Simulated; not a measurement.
# Cd9Tl4, r2SCAN: a self-consistent calculation at fixed positions

Program: an electronic-structure code (development build), plane waves with its own PAW datasets. The system is an isolated atom, molecule or cluster in a periodic box.

## Input

Lengths are in Å, energies in eV and positions fractional. Keys for the starting density, mixing and convergence are left out.

```yaml
crystal:
  lattice:
    - [13.865926, 0.0, 0.0]
    - [0.0, 14.680604, 0.0]
    - [0.0, 0.0, 15.398372]
  atoms:
    - { symbol: Cd, position: [0.522347233, 0.679035788, 0.49945437] }
    - { symbol: Tl, position: [0.734388089, 0.482512554, 0.662495784] }
    - { symbol: Cd, position: [0.455262744, 0.535629473, 0.760821795] }
    - { symbol: Cd, position: [0.647515791, 0.694963296, 0.37291034] }
    - { symbol: Cd, position: [0.626976361, 0.250872165, 0.528679491] }
    - { symbol: Cd, position: [0.672406231, 0.422923025, 0.525686191] }
    - { symbol: Tl, position: [0.368021674, 0.749127835, 0.465634737] }
    - { symbol: Tl, position: [0.35119499, 0.30660804, 0.631135791] }
    - { symbol: Cd, position: [0.36598364, 0.467590622, 0.62472442] }
    - { symbol: Tl, position: [0.54043796, 0.468629965, 0.239178205] }
    - { symbol: Cd, position: [0.265611911, 0.5184707, 0.340475677] }
    - { symbol: Cd, position: [0.431967829, 0.429607593, 0.352273935] }
    - { symbol: Cd, position: [0.498267239, 0.499600991, 0.501238023] }
kpoints:
  mp_grid: { grid: [1, 1, 1], shift: [0.0, 0.0, 0.0] }
magnetization:
  spin_polarized: false
scf:
  occupations: { method: fermi_dirac }
  lower_state_search: "off"
hamiltonian:
  pseudopotentials: { kind: paw }
  xc: r2scan
basis:
  ecutwfc: 500
```

## Result

- Free energy: -120232.5647 eV per cell, -9248.6588 eV per atom (its zero depends on the PAW datasets)
- Energy extrapolated to zero smearing: -120232.4053 eV per cell
- Valence electrons: 232
- k-points at the start of the run: 1
- Spin: not polarised

Electrons near each atom are the smooth valence density's integral over a sphere (radii in Å: Cd 1.40, Tl 1.40). The spheres may overlap, only waves up to 11 Å⁻¹ are summed, and the values aren't ionic charges.

| Atom | Electrons |
|---|---|
| Cd 1 | 18.94 |
| Tl 2 | 11.29 |
| Cd 3 | 18.65 |
| Cd 4 | 18.65 |
| Cd 5 | 18.65 |
| Cd 6 | 18.93 |
| Tl 7 | 11.29 |
| Tl 8 | 11.33 |
| Cd 9 | 18.97 |
| Tl 10 | 11.33 |
| Cd 11 | 18.64 |
| Cd 12 | 18.97 |
| Cd 13 | 18.85 |

Long-wave Fourier components of the smooth valence density, as its integral over the cell times exp(-iG·r), in electrons:

| h k l | d, Å | Re | Im |
|---|---|---|---|
| 0 0 1 | 15.398 | -153 | -1.43 |
| 0 1 0 | 14.681 | -157 | -1.40 |
| 1 0 0 | 13.866 | -154 | -1.82 |
| 0 1 1 | 10.625 | 112 | -0.66 |
| 0 1 -1 | 10.625 | 69.1 | 2.73 |
| 1 0 1 | 10.304 | 97.3 | -9.75 |
| 1 0 -1 | 10.304 | 104 | -8.95 |
| 1 1 0 | 10.080 | 106 | 9.02 |
| 1 -1 0 | 10.080 | 99.2 | 16.2 |
| 1 1 1 | 8.434 | -62.9 | 11.8 |
| 1 1 -1 | 8.434 | -68.3 | -5.30 |
| 1 -1 1 | 8.434 | -30.9 | -8.61 |
| 1 -1 -1 | 8.434 | -65.0 | -1.83 |
| 0 0 2 | 7.699 | 33.4 | 6.15 |

This state isn't known to be the ground state.
